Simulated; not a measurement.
# BaGe6, r2SCAN: a self-consistent calculation at fixed positions

Program: an electronic-structure code (development build), plane waves with its own PAW datasets. The cell is a known structure type with other elements put in, at an estimated volume. It was generated, and needn't be a real material.

## Input

Lengths are in Å, energies in eV and positions fractional. Keys for the starting density, mixing and convergence are left out.

```yaml
crystal:
  lattice:
    - [5.215492, 0.0, 0.0]
    - [0.0, 5.215492, 0.0]
    - [0.0, 0.0, 5.215492]
  atoms:
    - { symbol: Ba, position: [0.0, 0.0, 0.0] }
    - { symbol: Ge, position: [0.207, 0.5, 0.5] }
    - { symbol: Ge, position: [0.5, 0.207, 0.5] }
    - { symbol: Ge, position: [0.793, 0.5, 0.5] }
    - { symbol: Ge, position: [0.5, 0.793, 0.5] }
    - { symbol: Ge, position: [0.5, 0.5, 0.207] }
    - { symbol: Ge, position: [0.5, 0.5, 0.793] }
kpoints:
  mp_grid: { grid: [4, 4, 4], shift: [0.5, 0.5, 0.5] }
magnetization:
  spin_polarized: false
scf:
  occupations: { method: fermi_dirac, width: 0.0402 }
  lower_state_search: "off"
hamiltonian:
  pseudopotentials: { kind: paw }
  xc: r2scan
basis:
  ecutwfc: 500
```

## Result

- Free energy: -31765.7738 eV per cell, -4537.9677 eV per atom (its zero depends on the PAW datasets)
- Energy extrapolated to zero smearing: -31765.7440 eV per cell
- Valence electrons: 94
- k-points at the start of the run: 4
- Spin: not polarised

Electrons near each atom are the smooth valence density's integral over a sphere (radii in Å: Ba 1.40, Ge 1.40). The spheres may overlap, only waves up to 11 Å⁻¹ are summed, and the values aren't ionic charges.

| Atom | Electrons |
|---|---|
| Ba 1 | 7.40 |
| Ge 2 | 14.30 |
| Ge 3 | 14.30 |
| Ge 4 | 14.30 |
| Ge 5 | 14.30 |
| Ge 6 | 14.30 |
| Ge 7 | 14.30 |

Long-wave Fourier components of the smooth valence density, as its integral over the cell times exp(-iG·r), in electrons:

| h k l | d, Å | Re | Im |
|---|---|---|---|
| 0 0 1 | 5.215 | -35.5 | 0.00 |
| 0 1 0 | 5.215 | -35.5 | 0.00 |
| 1 0 0 | 5.215 | -35.5 | 0.00 |
| 0 1 1 | 3.688 | 14.6 | 0.00 |
| 0 1 -1 | 3.688 | 14.6 | 0.00 |
| 1 0 1 | 3.688 | 14.6 | 0.00 |
| 1 0 -1 | 3.688 | 14.6 | 0.00 |
| 1 1 0 | 3.688 | 14.6 | 0.00 |
| 1 -1 0 | 3.688 | 14.6 | 0.00 |
| 1 1 1 | 3.011 | 18.9 | 0.00 |
| 1 1 -1 | 3.011 | 18.9 | 0.00 |
| 1 -1 1 | 3.011 | 18.9 | 0.00 |
| 1 -1 -1 | 3.011 | 18.9 | 0.00 |
| 0 0 2 | 2.608 | 22.9 | 0.00 |

This state isn't known to be the ground state.
